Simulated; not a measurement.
# Fe2Ti2O6, a composed functional +U: a self-consistent calculation at fixed positions

Program: an electronic-structure code (development build), plane waves with its own PAW datasets. The cell matches entry 9006335 of the Crystallography Open Database, at 0.987 times its volume per atom.

## Input

Lengths are in Å, energies in eV and positions fractional. Keys for the starting density, mixing and convergence are left out.

```yaml
crystal:
  lattice:
    - [2.55082984, 1.47272144, 4.56732045]
    - [-2.55082984, 1.47272144, 4.56732045]
    - [0.0, -2.94544287, 4.56732045]
  atoms:
    - { symbol: Fe, position: [0.2871, 0.2871, 0.2871] }
    - { symbol: Fe, position: [0.7871, 0.7871, 0.7871] }
    - { symbol: Ti, position: [0.0, 0.0, 0.0] }
    - { symbol: Ti, position: [0.5, 0.5, 0.5] }
    - { symbol: O, position: [0.109, 0.3638, 0.7195] }
    - { symbol: O, position: [0.7195, 0.109, 0.3638] }
    - { symbol: O, position: [0.3638, 0.7195, 0.109] }
    - { symbol: O, position: [0.2195, 0.8638, 0.609] }
    - { symbol: O, position: [0.8638, 0.609, 0.2195] }
    - { symbol: O, position: [0.609, 0.2195, 0.8638] }
kpoints:
  mp_grid: { grid: [4, 4, 4], shift: [0.5, 0.5, 0.5] }
magnetization:
  spin_polarized: false
scf:
  occupations: { method: fermi_dirac }
  lower_state_search: "off"
hamiltonian:
  pseudopotentials: { kind: paw }
  xc:
    exchange: { pbe: { weight: 1.0, kappa: 0.657, mu: 0.1788 } }
    correlation: pbe
  hubbard:
    projectors: all-electron-ortho-atomic
    sites:
      - { species: Fe, l: d, u_eff: 4.49 }
      - { species: Ti, l: d, u_eff: 4.46 }
basis:
  ecutwfc: 420
```

## Result

- Free energy: -17276.4971 eV per cell, -1727.6497 eV per atom (its zero depends on the PAW datasets)
- Energy extrapolated to zero smearing: -17276.4971 eV per cell
- Valence electrons: 92
- k-points at the start of the run: 10
- Spin: not polarised

Electrons near each atom are the smooth valence density's integral over a sphere (radii in Å: Fe 1.40, Ti 1.40, O 0.95). The spheres may overlap, only waves up to 11 Å⁻¹ are summed, and the values aren't ionic charges.

| Atom | Electrons |
|---|---|
| Fe 1 | 15.72 |
| Fe 2 | 15.72 |
| Ti 3 | 11.86 |
| Ti 4 | 11.86 |
| O 5 | 5.75 |
| O 6 | 5.75 |
| O 7 | 5.75 |
| O 8 | 5.75 |
| O 9 | 5.75 |
| O 10 | 5.75 |

Eigenvalues of the Hubbard occupation matrices (for one spin):

- Fe 1 3d: 0.16 0.16 0.98 0.99 0.99
- Fe 2 3d: 0.16 0.16 0.98 0.99 0.99
- Ti 3 3d: 0.15 0.15 0.16 0.30 0.30
- Ti 4 3d: 0.15 0.15 0.16 0.30 0.30

Long-wave Fourier components of the smooth valence density, as its integral over the cell times exp(-iG·r), in electrons:

| h k l | d, Å | Re | Im |
|---|---|---|---|
| 0 1 1 | 3.713 | -2.57 | 13.4 |
| 1 0 1 | 3.713 | -2.57 | 13.4 |
| 1 1 0 | 3.713 | -2.57 | 13.4 |
| 1 1 2 | 2.707 | 22.4 | -17.8 |
| 1 2 1 | 2.707 | 22.4 | -17.8 |
| 2 1 1 | 2.707 | 22.4 | -17.8 |
| 1 -1 0 | 2.551 | 21.7 | 0.00 |
| 0 1 -1 | 2.551 | 21.7 | 0.00 |
| 1 0 -1 | 2.551 | 21.7 | 0.00 |
| 2 2 2 | 2.284 | -8.15 | 4.46 |
| 0 1 2 | 2.227 | 15.7 | 5.98 |
| 0 2 1 | 2.227 | -15.7 | -5.98 |
| 1 0 2 | 2.227 | -15.7 | -5.98 |
| 2 0 1 | 2.227 | 15.7 | 5.98 |

This state isn't known to be the ground state.
